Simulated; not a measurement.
# WFeBa2O6, r2SCAN: a self-consistent calculation at fixed positions

Program: an electronic-structure code (development build), plane waves with its own PAW datasets. The cell matches entry 1531103 of the Crystallography Open Database, at 1.007 times its volume per atom.

## Input

Lengths are in Å, energies in eV and positions fractional. Keys for the starting density, mixing and convergence are left out.

```yaml
crystal:
  lattice:
    - [-2.878898, 2.878898, 4.064674]
    - [2.878898, -2.878898, 4.064674]
    - [2.878898, 2.878898, -4.064674]
  atoms:
    - { symbol: W, position: [0.0, 0.0, 0.0] }
    - { symbol: Fe, position: [0.5, 0.5, 0.0] }
    - { symbol: Ba, position: [0.75, 0.25, 0.5] }
    - { symbol: Ba, position: [0.25, 0.75, 0.5] }
    - { symbol: O, position: [0.24, 0.238, 0.478] }
    - { symbol: O, position: [0.238, 0.76, 0.998] }
    - { symbol: O, position: [0.76, 0.762, 0.522] }
    - { symbol: O, position: [0.762, 0.24, 0.002] }
    - { symbol: O, position: [0.236, 0.236, 0.0] }
    - { symbol: O, position: [0.764, 0.764, 0.0] }
kpoints:
  mp_grid: { grid: [4, 4, 5], shift: [0.0, 0.0, 0.5] }
magnetization:
  spin_polarized: false
scf:
  occupations: { method: fermi_dirac }
  lower_state_search: "off"
hamiltonian:
  pseudopotentials: { kind: paw }
  xc: r2scan
basis:
  ecutwfc: 500
```

## Result

- Free energy: -30233.1593 eV per cell, -3023.3159 eV per atom (its zero depends on the PAW datasets)
- Energy extrapolated to zero smearing: -30233.1589 eV per cell
- Valence electrons: 86
- k-points at the start of the run: 42
- Spin: not polarised

Electrons near each atom are the smooth valence density's integral over a sphere (radii in Å: W 1.40, Fe 1.40, Ba 1.40, O 0.95). The spheres may overlap, only waves up to 11 Å⁻¹ are summed, and the values aren't ionic charges.

| Atom | Electrons |
|---|---|
| W 1 | 13.36 |
| Fe 2 | 15.48 |
| Ba 3 | 7.40 |
| Ba 4 | 7.40 |
| O 5 | 5.75 |
| O 6 | 5.75 |
| O 7 | 5.75 |
| O 8 | 5.75 |
| O 9 | 5.76 |
| O 10 | 5.76 |

Long-wave Fourier components of the smooth valence density, as its integral over the cell times exp(-iG·r), in electrons:

| h k l | d, Å | Re | Im |
|---|---|---|---|
| 0 1 0 | 4.699 | -0.98 | 0.00 |
| 0 1 -1 | 4.699 | -0.98 | 0.00 |
| 1 0 0 | 4.699 | -0.98 | 0.00 |
| 1 0 -1 | 4.699 | -0.98 | 0.00 |
| 0 0 1 | 4.071 | 22.1 | 0.00 |
| 1 -1 0 | 4.071 | 22.1 | 0.00 |
| 1 1 -1 | 4.065 | 22.2 | 0.00 |
| 1 -1 1 | 2.879 | 15.5 | 0.00 |
| 1 -1 -1 | 2.879 | 15.5 | 0.00 |
| 0 2 -1 | 2.877 | 15.6 | 0.00 |
| 1 1 0 | 2.877 | 15.6 | 0.00 |
| 1 1 -2 | 2.877 | 15.6 | 0.00 |
| 2 0 -1 | 2.877 | 15.6 | 0.00 |
| 0 1 1 | 2.455 | -5.08 | 0.00 |

This state isn't known to be the ground state.
